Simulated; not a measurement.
# C4Zn2N4, r2SCAN: a self-consistent calculation at fixed positions

Program: an electronic-structure code (development build), plane waves with its own PAW datasets. The cell is a slab in vacuum. It was generated, and needn't be a real material.

## Input

Lengths are in Å, energies in eV and positions fractional. Keys for the starting density, mixing and convergence are left out.

```yaml
crystal:
  lattice:
    - [5.992643, 0.0, 0.0]
    - [0.029336, -6.03436, 0.0]
    - [0.0, 0.0, 18.339742]
  atoms:
    - { symbol: C, position: [0.168105, 0.191745, 0.257448] }
    - { symbol: C, position: [0.800561, 0.818704, 0.250858] }
    - { symbol: C, position: [0.193853, 0.834201, 0.126783] }
    - { symbol: C, position: [0.790705, 0.185068, 0.13374] }
    - { symbol: Zn, position: [0.994114, 0.989894, 0.190949] }
    - { symbol: Zn, position: [0.509888, 0.495423, 0.033189] }
    - { symbol: "N", position: [0.279941, 0.310937, 0.28869] }
    - { symbol: "N", position: [0.685455, 0.711749, 0.292804] }
    - { symbol: "N", position: [0.289092, 0.705785, 0.094079] }
    - { symbol: "N", position: [0.696881, 0.304699, 0.095977] }
kpoints:
  mp_grid: { grid: [3, 3, 1], shift: [0.0, 0.0, 0.0] }
magnetization:
  spin_polarized: false
scf:
  occupations: { method: fermi_dirac, width: 0.1151 }
  lower_state_search: "off"
hamiltonian:
  pseudopotentials: { kind: paw }
  xc: r2scan
basis:
  ecutwfc: 500
```

## Result

- Free energy: -9188.7238 eV per cell, -918.8724 eV per atom (its zero depends on the PAW datasets)
- Energy extrapolated to zero smearing: -9188.5934 eV per cell
- Valence electrons: 60
- k-points at the start of the run: 5
- Spin: not polarised

Electrons near each atom are the smooth valence density's integral over a sphere (radii in Å: C 1.06, Zn 1.40, N 1.02). The spheres may overlap, only waves up to 11 Å⁻¹ are summed, and the values aren't ionic charges.

| Atom | Electrons |
|---|---|
| C 1 | 4.67 |
| C 2 | 4.41 |
| C 3 | 4.71 |
| C 4 | 4.60 |
| Zn 5 | 12.09 |
| Zn 6 | 10.96 |
| N 7 | 5.26 |
| N 8 | 5.04 |
| N 9 | 5.39 |
| N 10 | 5.40 |

Long-wave Fourier components of the smooth valence density, as the integral over the cell of the density times exp(-iG·r), in electrons:

| h k l | d, Å | Re | Im |
|---|---|---|---|
| 0 0 1 | 18.340 | 26.3 | -42.5 |
| 0 0 2 | 9.170 | -11.2 | -23.4 |
| 0 0 3 | 6.113 | -1.44 | -1.28 |
| 0 1 0 | 6.034 | 0.28 | 0.39 |
| 1 0 0 | 5.993 | -0.29 | 0.96 |
| 0 1 1 | 5.732 | -5.43 | -8.19 |
| 0 1 -1 | 5.732 | -6.24 | 8.22 |
| 1 0 1 | 5.696 | -5.82 | -7.13 |
| 1 0 -1 | 5.696 | -6.94 | 8.51 |
| 0 1 2 | 5.041 | -17.8 | -4.79 |
| 0 1 -2 | 5.041 | -18.2 | 4.16 |
| 1 0 2 | 5.016 | -17.4 | -3.63 |
| 1 0 -2 | 5.016 | -18.8 | 3.62 |
| 0 0 4 | 4.585 | 5.73 | -10.3 |

This state isn't known to be the ground state.
